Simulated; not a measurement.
# S2Br6Rb2, a composed functional: a self-consistent calculation at fixed positions

Program: an electronic-structure code (development build), plane waves with its own PAW datasets. The cell is a known structure type with other elements put in, then strained and with its atoms displaced. It was generated, and needn't be a real material.

## Input

Lengths are in Å, energies in eV and positions fractional. Keys for the starting density, mixing and convergence are left out.

```yaml
crystal:
  lattice:
    - [3.932243, 6.773108, -0.020975]
    - [-3.824205, 6.710732, 0.013238]
    - [-0.028737, -0.003752, 6.439656]
  atoms:
    - { symbol: S, position: [0.004191, 0.997889, 0.012109] }
    - { symbol: S, position: [0.006443, 0.005511, 0.501467] }
    - { symbol: Br, position: [0.164375, 0.165109, 0.252653] }
    - { symbol: Br, position: [0.835197, 0.334135, 0.756841] }
    - { symbol: Br, position: [0.669178, 0.16128, 0.25558] }
    - { symbol: Br, position: [0.83762, 0.835568, 0.7559] }
    - { symbol: Br, position: [0.169364, 0.665373, 0.250066] }
    - { symbol: Br, position: [0.33209, 0.833289, 0.744471] }
    - { symbol: Rb, position: [0.336164, 0.336045, 0.739097] }
    - { symbol: Rb, position: [0.675063, 0.656648, 0.253823] }
kpoints:
  mp_grid: { grid: [3, 3, 3], shift: [0.0, 0.0, 0.0] }
magnetization:
  spin_polarized: false
scf:
  occupations: { method: fermi_dirac }
  lower_state_search: "off"
hamiltonian:
  pseudopotentials: { kind: paw }
  xc: { exchange: r2scan, correlation: pbe }
basis:
  ecutwfc: 500
```

## Result

- Free energy: -25124.4410 eV per cell, -2512.4441 eV per atom (its zero depends on the PAW datasets)
- Energy extrapolated to zero smearing: -25124.2356 eV per cell
- Valence electrons: 72
- k-points at the start of the run: 14
- Spin: not polarised

Electrons near each atom are the smooth valence density's integral over a sphere (radii in Å: S 1.32, Br 1.40, Rb 1.40). The spheres may overlap, only waves up to 11 Å⁻¹ are summed, and the values aren't ionic charges.

| Atom | Electrons |
|---|---|
| S 1 | 4.90 |
| S 2 | 4.90 |
| Br 3 | 5.99 |
| Br 4 | 5.99 |
| Br 5 | 5.99 |
| Br 6 | 5.98 |
| Br 7 | 5.99 |
| Br 8 | 5.99 |
| Rb 9 | 7.44 |
| Rb 10 | 7.44 |

Long-wave Fourier components of the smooth valence density, as its integral over the cell times exp(-iG·r), in electrons:

| h k l | d, Å | Re | Im |
|---|---|---|---|
| 1 0 0 | 6.770 | 9.07 | -0.14 |
| 1 1 0 | 6.741 | 9.10 | -0.26 |
| 0 1 0 | 6.676 | 8.23 | -0.19 |
| 0 0 1 | 6.439 | -0.72 | -0.32 |
| 1 0 -1 | 4.685 | -1.85 | 1.18 |
| 1 1 -1 | 4.659 | 2.57 | 0.13 |
| 1 1 1 | 4.654 | -2.26 | -0.03 |
| 0 1 1 | 4.652 | 2.11 | 0.34 |
| 1 0 1 | 4.647 | 3.11 | 0.20 |
| 0 1 -1 | 4.619 | -2.03 | 0.60 |
| 2 1 0 | 3.916 | 9.42 | -1.25 |
| 1 -1 0 | 3.878 | 9.29 | -0.52 |
| 1 2 0 | 3.862 | 9.33 | 0.16 |
| 2 0 0 | 3.385 | -9.46 | 0.14 |

This state isn't known to be the ground state.
